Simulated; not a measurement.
# Mn2Ge2Mg2, a composed functional: a self-consistent calculation at fixed positions

Program: an electronic-structure code (development build), plane waves with its own PAW datasets. The cell matches entry 1539680 of the Crystallography Open Database, at 1.014 times its volume per atom.

## Input

Lengths are in Å, energies in eV and positions fractional. Keys for the starting density, mixing and convergence are left out.

```yaml
crystal:
  lattice:
    - [3.98854343, 0.0, 0.0]
    - [0.0, 3.98854343, 0.0]
    - [0.0, 0.0, 6.58260366]
  atoms:
    - { symbol: Mn, position: [0.75, 0.25, 0.5] }
    - { symbol: Mn, position: [0.25, 0.75, 0.5] }
    - { symbol: Ge, position: [0.25, 0.25, 0.7483] }
    - { symbol: Ge, position: [0.75, 0.75, 0.2517] }
    - { symbol: Mg, position: [0.25, 0.25, 0.1623] }
    - { symbol: Mg, position: [0.75, 0.75, 0.8377] }
kpoints:
  mp_grid: { grid: [5, 5, 3], shift: [0.0, 0.0, 0.0] }
magnetization:
  spin_polarized: false
scf:
  occupations: { method: tetrahedron }
  lower_state_search: "off"
hamiltonian:
  pseudopotentials: { kind: paw }
  xc:
    exchange: { pbe: { weight: 1.0, kappa: 1.146, mu: 0.2469 } }
    correlation: pbe
basis:
  ecutwfc: 420
```

## Result

- Free energy: -20305.8209 eV per cell, -3384.3035 eV per atom (its zero depends on the PAW datasets)
- Valence electrons: 78
- k-points at the start of the run: 12
- Spin: not polarised

Electrons near each atom are the smooth valence density's integral over a sphere (radii in Å: Mn 1.40, Ge 1.40, Mg 1.40). The spheres may overlap, only waves up to 11 Å⁻¹ are summed, and the values aren't ionic charges.

| Atom | Electrons |
|---|---|
| Mn 1 | 14.51 |
| Mn 2 | 14.51 |
| Ge 3 | 13.12 |
| Ge 4 | 13.12 |
| Mg 5 | 8.92 |
| Mg 6 | 8.92 |

Long-wave Fourier components of the smooth valence density, as its integral over the cell times exp(-iG·r), in electrons:

| h k l | d, Å | Re | Im |
|---|---|---|---|
| 0 0 1 | 6.583 | -18.4 | 0.00 |
| 0 1 1 | 3.411 | 8.04 | 0.00 |
| 0 1 -1 | 3.411 | -8.04 | 0.00 |
| 1 0 1 | 3.411 | 8.04 | 0.00 |
| 1 0 -1 | 3.411 | -8.04 | 0.00 |
| 0 0 2 | 3.291 | -5.11 | 0.00 |
| 1 1 0 | 2.820 | -12.5 | 0.00 |
| 1 -1 0 | 2.820 | 12.5 | 0.00 |
| 1 1 1 | 2.592 | -25.6 | 0.00 |
| 1 1 -1 | 2.592 | -25.6 | 0.00 |
| 1 -1 1 | 2.592 | 25.6 | 0.00 |
| 1 -1 -1 | 2.592 | 25.6 | 0.00 |
| 0 1 2 | 2.539 | -11.9 | 0.00 |
| 0 1 -2 | 2.539 | 11.9 | 0.00 |

This state isn't known to be the ground state.
